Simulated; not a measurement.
# SnMg2Ga2B2O6, PBEsol: a self-consistent calculation at fixed positions

Program: an electronic-structure code (development build), plane waves with its own PAW datasets. The cell is a stack of two films. It was generated, and needn't be a real material.

## Input

Lengths are in Å, energies in eV and positions fractional. Keys for the starting density, mixing and convergence are left out.

```yaml
crystal:
  lattice:
    - [4.732903, -0.070551, -0.043067]
    - [2.427548, -4.227052, 0.054351]
    - [-0.084594, -0.172114, 8.951679]
  atoms:
    - { symbol: Sn, position: [0.085158, 0.720727, 0.231587] }
    - { symbol: Mg, position: [0.378519, 0.006024, 0.345657] }
    - { symbol: Mg, position: [0.757553, 0.331465, 0.109808] }
    - { symbol: Ga, position: [0.602272, 0.08481, 0.758477] }
    - { symbol: Ga, position: [0.286128, 0.737151, 0.533325] }
    - { symbol: B, position: [0.966172, 0.400641, 0.649625] }
    - { symbol: B, position: [0.26555, 0.735424, 0.895798] }
    - { symbol: O, position: [0.941964, 0.719839, 0.655884] }
    - { symbol: O, position: [0.254711, 0.101587, 0.650693] }
    - { symbol: O, position: [0.648696, 0.407627, 0.650648] }
    - { symbol: O, position: [0.327696, 0.400004, 0.896746] }
    - { symbol: O, position: [0.981359, 0.037011, 0.899705] }
    - { symbol: O, position: [0.579465, 0.775454, 0.903958] }
kpoints:
  mp_grid: { grid: [5, 4, 2], shift: [0.5, 0.5, 0.0] }
magnetization:
  spin_polarized: false
scf:
  occupations: { method: fermi_dirac, width: 0.0162 }
  lower_state_search: "off"
hamiltonian:
  pseudopotentials: { kind: paw }
  xc: pbesol
basis:
  ecutwfc: 420
```

## Result

- Free energy: -20933.1397 eV per cell, -1610.2415 eV per atom (its zero depends on the PAW datasets)
- Energy extrapolated to zero smearing: -20933.1397 eV per cell
- Valence electrons: 102
- k-points at the start of the run: 20
- Spin: not polarised

Electrons near each atom are the smooth valence density's integral over a sphere (radii in Å: Sn 1.40, Mg 1.40, Ga 1.40, B 1.15, O 0.95). The spheres may overlap, only waves up to 11 Å⁻¹ are summed, and the values aren't ionic charges.

| Atom | Electrons |
|---|---|
| Sn 1 | 12.32 |
| Mg 2 | 9.04 |
| Mg 3 | 8.77 |
| Ga 4 | 13.13 |
| Ga 5 | 12.48 |
| B 6 | 4.34 |
| B 7 | 4.12 |
| O 8 | 5.79 |
| O 9 | 5.89 |
| O 10 | 5.82 |
| O 11 | 5.72 |
| O 12 | 5.80 |
| O 13 | 5.65 |

Long-wave Fourier components of the smooth valence density, as its integral over the cell times exp(-iG·r), in electrons:

| h k l | d, Å | Re | Im |
|---|---|---|---|
| 0 0 1 | 8.946 | -3.05 | 16.5 |
| 0 0 2 | 4.473 | -13.1 | -5.24 |
| 0 1 0 | 4.188 | 9.31 | 8.87 |
| 1 1 0 | 4.173 | 11.5 | 5.73 |
| 1 0 0 | 4.067 | -5.99 | -8.63 |
| 0 1 1 | 3.849 | 4.50 | -5.90 |
| 1 1 1 | 3.784 | -3.14 | -0.11 |
| 1 1 -1 | 3.779 | 7.08 | 9.16 |
| 1 0 -1 | 3.752 | 10.3 | 26.1 |
| 0 1 -1 | 3.739 | -11.5 | -15.8 |
| 1 0 1 | 3.655 | -4.56 | 4.51 |
| 0 1 2 | 3.116 | -12.1 | 19.6 |
| 1 0 -2 | 3.063 | -11.2 | 3.35 |
| 1 1 2 | 3.054 | 11.7 | -27.6 |

This state isn't known to be the ground state.
